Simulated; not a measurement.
# Cl2Ba2H2, PBE: a self-consistent calculation at fixed positions

Program: an electronic-structure code (development build), plane waves with its own PAW datasets. The cell is disordered. It was generated, and needn't be a real material.

## Input

Lengths are in Å, energies in eV and positions fractional. Keys for the starting density, mixing and convergence are left out.

```yaml
crystal:
  lattice:
    - [5.306288, 0.400088, -0.095812]
    - [0.349028, 5.230474, 0.204818]
    - [0.024585, 0.043682, 5.090075]
  atoms:
    - { symbol: Cl, position: [0.360972, 0.799468, 0.428783] }
    - { symbol: Cl, position: [0.684581, 0.428654, 0.412264] }
    - { symbol: Ba, position: [0.853087, 0.87183, 0.718763] }
    - { symbol: Ba, position: [0.299339, 0.294698, 0.002936] }
    - { symbol: H, position: [0.276321, 0.794975, 0.061086] }
    - { symbol: H, position: [0.070497, 0.680176, 0.268486] }
kpoints:
  mp_grid: { grid: [4, 4, 4], shift: [0.0, 0.5, 0.0] }
magnetization:
  spin_polarized: false
scf:
  occupations: { method: fermi_dirac }
  lower_state_search: "off"
hamiltonian:
  pseudopotentials: { kind: paw }
  xc: pbe
basis:
  ecutwfc: 420
```

## Result

- Free energy: -14092.3398 eV per cell, -2348.7233 eV per atom (its zero depends on the PAW datasets)
- Energy extrapolated to zero smearing: -14092.3116 eV per cell
- Valence electrons: 36
- k-points at the start of the run: 32
- Spin: not polarised

Electrons near each atom are the smooth valence density's integral over a sphere (radii in Å: Cl 1.28, Ba 1.40, H 0.66). The spheres may overlap, only waves up to 11 Å⁻¹ are summed, and the values aren't ionic charges.

| Atom | Electrons |
|---|---|
| Cl 1 | 6.33 |
| Cl 2 | 6.26 |
| Ba 3 | 7.38 |
| Ba 4 | 7.37 |
| H 5 | 0.61 |
| H 6 | 0.59 |

Long-wave Fourier components of the smooth valence density, as its integral over the cell times exp(-iG·r), in electrons:

| h k l | d, Å | Re | Im |
|---|---|---|---|
| 1 0 0 | 5.268 | -3.20 | -1.55 |
| 0 1 0 | 5.188 | -0.68 | 3.32 |
| 0 0 1 | 5.083 | -3.82 | -0.46 |
| 1 1 0 | 3.989 | 1.93 | 1.25 |
| 0 1 1 | 3.725 | -1.25 | -1.43 |
| 1 0 -1 | 3.694 | 5.60 | -10.6 |
| 1 0 1 | 3.623 | -1.59 | -2.39 |
| 0 1 -1 | 3.543 | 2.01 | -11.1 |
| 1 -1 0 | 3.460 | 2.93 | -3.04 |
| 1 1 1 | 3.175 | -12.2 | 3.07 |
| 1 1 -1 | 3.103 | -1.02 | 8.73 |
| 1 -1 -1 | 2.924 | 7.14 | -3.82 |
| 1 -1 1 | 2.801 | 2.62 | 6.35 |
| 2 0 0 | 2.634 | -5.47 | 4.57 |

This state isn't known to be the ground state.
